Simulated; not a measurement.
# Re2Bi2Ba3, r2SCAN with spin-orbit coupling: a self-consistent calculation at fixed positions

Program: an electronic-structure code (development build), plane waves with its own PAW datasets. The cell is a known structure type with other elements put in, at an estimated volume. It was generated, and needn't be a real material.

## Input

Lengths are in Å, energies in eV and positions fractional. Keys for the starting density, mixing and convergence are left out.

```yaml
crystal:
  lattice:
    - [0.0, 0.0, 5.34524]
    - [4.695226, 0.0, 0.0]
    - [2.347613, 10.544329, -2.67262]
  atoms:
    - { symbol: Re, position: [0.4378, 0.0622, 0.8756] }
    - { symbol: Re, position: [0.5622, 0.9378, 0.1244] }
    - { symbol: Bi, position: [0.3629, 0.6371, 0.7258] }
    - { symbol: Bi, position: [0.6371, 0.3629, 0.2742] }
    - { symbol: Ba, position: [0.0, 0.5, 0.0] }
    - { symbol: Ba, position: [0.1829, 0.8171, 0.3658] }
    - { symbol: Ba, position: [0.8171, 0.1829, 0.6342] }
kpoints:
  mp_grid: { grid: [4, 4, 2], shift: [0.0, 0.5, 0.5] }
magnetization:
  noncollinear: true
  spin_orbit: true
scf:
  occupations: { method: methfessel_paxton, width: 0.0715 }
hamiltonian:
  pseudopotentials: { kind: paw_fr }
  xc: r2scan
basis:
  ecutwfc: 500
```

## Result

- Free energy: -64319.0872 eV per cell, -9188.4410 eV per atom (its zero depends on the PAW datasets)
- Energy extrapolated to zero smearing: -64319.0885 eV per cell
- Valence electrons: 90
- k-points at the start of the run: 16
- Spin: spinor wavefunctions, with every site's spin moment under 0.01 μB

Electrons near each atom are the smooth valence density's integral over a sphere (radii in Å: Re 1.40, Bi 1.40, Ba 1.40). The spheres may overlap, only waves up to 11 Å⁻¹ are summed, and the values aren't ionic charges.

| Atom | Electrons |
|---|---|
| Re 1 | 13.37 |
| Re 2 | 13.37 |
| Bi 3 | 13.04 |
| Bi 4 | 13.04 |
| Ba 5 | 7.31 |
| Ba 6 | 7.34 |
| Ba 7 | 7.34 |

Long-wave Fourier components of the smooth valence density, as its integral over the cell times exp(-iG·r), in electrons:

| h k l | d, Å | Re | Im |
|---|---|---|---|
| 0 0 1 | 10.544 | 13.2 | 0.00 |
| 0 0 2 | 5.272 | -17.5 | 0.00 |
| 1 0 0 | 5.181 | -26.0 | 0.00 |
| 1 0 -1 | 5.181 | -26.0 | 0.00 |
| 0 1 0 | 4.583 | 5.66 | 0.00 |
| 0 1 1 | 4.583 | 5.66 | 0.00 |
| 1 0 1 | 4.255 | 4.75 | 0.00 |
| 1 0 -2 | 4.255 | 4.75 | 0.00 |
| 0 1 2 | 3.904 | 10.7 | 0.00 |
| 0 1 -1 | 3.904 | 10.7 | 0.00 |
| 1 1 0 | 3.528 | 4.02 | 0.00 |
| 1 -1 -1 | 3.528 | 4.02 | 0.00 |
| 0 0 3 | 3.515 | 6.64 | 0.00 |
| 1 1 1 | 3.345 | -25.2 | 0.00 |

A later search on this cell and these settings reached a lower state, so the state above isn't the ground state.
